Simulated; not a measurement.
# LuB2Co3, PBE with spin-orbit coupling: a self-consistent calculation at fixed positions

Program: an electronic-structure code (development build), plane waves with its own PAW datasets. The cell is strained, with displaced atoms. It was generated, and needn't be a real material.

## Input

Lengths are in Å, energies in eV and positions fractional. Keys for the starting density, mixing and convergence are left out.

```yaml
crystal:
  lattice:
    - [4.879701, 0.028007, -0.055905]
    - [-2.415596, 4.256221, 0.070221]
    - [-0.034215, 0.029871, 2.977149]
  atoms:
    - { symbol: Lu, position: [0.931629, 0.956522, 0.060529] }
    - { symbol: B, position: [0.359438, 0.679922, 0.062323] }
    - { symbol: B, position: [0.66373, 0.332414, 0.985244] }
    - { symbol: Co, position: [0.510908, 0.013832, 0.493769], spin: 3, spin_axis: [-0.01149, 0.01003, 0.99988] }
    - { symbol: Co, position: [0.478297, 0.557286, 0.494152], spin: 3, spin_axis: [-0.01149, 0.01003, 0.99988] }
    - { symbol: Co, position: [0.03768, 0.556945, 0.454555], spin: 3, spin_axis: [-0.01149, 0.01003, 0.99988] }
kpoints:
  mp_grid: { grid: [4, 4, 6], shift: [0.5, 0.5, 0.5] }
magnetization:
  noncollinear: true
  spin_orbit: true
scf:
  occupations: { method: fermi_dirac }
hamiltonian:
  pseudopotentials: { kind: paw_fr }
  xc: pbe
basis:
  ecutwfc: 420
```

## Result

- Free energy: -30440.3758 eV per cell, -5073.3960 eV per atom (its zero depends on the PAW datasets)
- Energy extrapolated to zero smearing: -30440.3272 eV per cell
- Valence electrons: 82
- k-points at the start of the run: 96
- Spin: spinor wavefunctions, with every site's spin moment under 0.01 μB

Electrons near each atom are the smooth valence density's integral over a sphere (radii in Å: Lu 1.40, B 1.15, Co 1.39). The spheres may overlap, only waves up to 11 Å⁻¹ are summed, and the values aren't ionic charges.

| Atom | Electrons |
|---|---|
| Lu 1 | 23.37 |
| B 2 | 4.14 |
| B 3 | 2.95 |
| Co 4 | 17.79 |
| Co 5 | 18.15 |
| Co 6 | 17.67 |

Long-wave Fourier components of the smooth valence density, as its integral over the cell times exp(-iG·r), in electrons:

| h k l | d, Å | Re | Im |
|---|---|---|---|
| 0 1 0 | 4.269 | 4.98 | 14.6 |
| 1 0 0 | 4.258 | 1.35 | 4.27 |
| 1 -1 0 | 4.215 | 2.02 | 8.18 |
| 0 0 1 | 2.976 | -18.7 | -11.4 |
| 1 1 0 | 2.471 | 3.89 | 15.2 |
| 1 -1 -1 | 2.466 | 23.9 | 0.46 |
| 0 1 1 | 2.465 | 25.3 | -5.32 |
| 1 0 -1 | 2.451 | 22.3 | 16.3 |
| 1 -2 0 | 2.446 | 8.23 | -6.35 |
| 2 -1 0 | 2.439 | 5.26 | 2.10 |
| 1 0 1 | 2.428 | 24.5 | 2.09 |
| 0 1 -1 | 2.419 | 18.6 | -0.72 |
| 1 -1 1 | 2.397 | 25.7 | -3.77 |
| 0 2 0 | 2.135 | 35.7 | -8.18 |

This state isn't known to be the ground state.
